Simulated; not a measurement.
# Si4Au2Mo, a composed functional: a self-consistent calculation at fixed positions

Program: an electronic-structure code (development build), plane waves with its own PAW datasets. The cell is a known structure type with other elements put in, at an estimated volume. It was generated, and needn't be a real material.

## Input

Lengths are in Å, energies in eV and positions fractional. Keys for the starting density, mixing and convergence are left out.

```yaml
crystal:
  lattice:
    - [0.0, 0.0, 3.61175974]
    - [3.78605339, 0.0, 0.0]
    - [1.89302719, 7.68588254, -1.80587937]
  atoms:
    - { symbol: Si, position: [0.944, 0.556, 0.888] }
    - { symbol: Si, position: [0.056, 0.444, 0.112] }
    - { symbol: Si, position: [0.375, 0.625, 0.75] }
    - { symbol: Si, position: [0.625, 0.375, 0.25] }
    - { symbol: Au, position: [0.18, 0.82, 0.36] }
    - { symbol: Au, position: [0.82, 0.18, 0.64] }
    - { symbol: Mo, position: [0.5, 0.0, 0.0] }
kpoints:
  mp_grid: { grid: [5, 5, 3], shift: [0.0, 0.0, 0.5] }
magnetization:
  spin_polarized: false
scf:
  occupations: { method: fermi_dirac }
  lower_state_search: "off"
hamiltonian:
  pseudopotentials: { kind: paw }
  xc: { exchange: { rpw86: 0.6, pbe: 0.4 }, correlation: pbe }
basis:
  ecutwfc: 420
```

## Result

- Free energy: -33936.5743 eV per cell, -4848.0820 eV per atom (its zero depends on the PAW datasets)
- Energy extrapolated to zero smearing: -33936.4946 eV per cell
- Valence electrons: 68
- k-points at the start of the run: 38
- Spin: not polarised

Electrons near each atom are the smooth valence density's integral over a sphere (radii in Å: Si 1.40, Au 1.40, Mo 1.40). The spheres may overlap, only waves up to 11 Å⁻¹ are summed, and the values aren't ionic charges.

| Atom | Electrons |
|---|---|
| Si 1 | 4.89 |
| Si 2 | 4.89 |
| Si 3 | 3.99 |
| Si 4 | 3.99 |
| Au 5 | 17.86 |
| Au 6 | 17.86 |
| Mo 7 | 12.76 |

Long-wave Fourier components of the smooth valence density, as its integral over the cell times exp(-iG·r), in electrons:

| h k l | d, Å | Re | Im |
|---|---|---|---|
| 0 0 1 | 7.686 | -4.62 | 0.00 |
| 0 0 2 | 3.843 | 1.40 | 0.00 |
| 0 1 0 | 3.676 | 15.0 | 0.00 |
| 0 1 1 | 3.676 | 15.0 | 0.00 |
| 1 0 0 | 3.516 | 3.10 | 0.00 |
| 1 0 -1 | 3.516 | 3.10 | 0.00 |
| 0 1 -1 | 3.045 | -14.9 | 0.00 |
| 0 1 2 | 3.045 | -14.9 | 0.00 |
| 1 0 1 | 2.952 | -27.4 | 0.00 |
| 1 0 -2 | 2.952 | -27.4 | 0.00 |
| 1 1 0 | 2.613 | 13.7 | 0.00 |
| 1 -1 -1 | 2.613 | 13.7 | 0.00 |
| 0 0 3 | 2.562 | 23.2 | 0.00 |
| 1 1 1 | 2.474 | -19.2 | 0.00 |

This state isn't known to be the ground state.
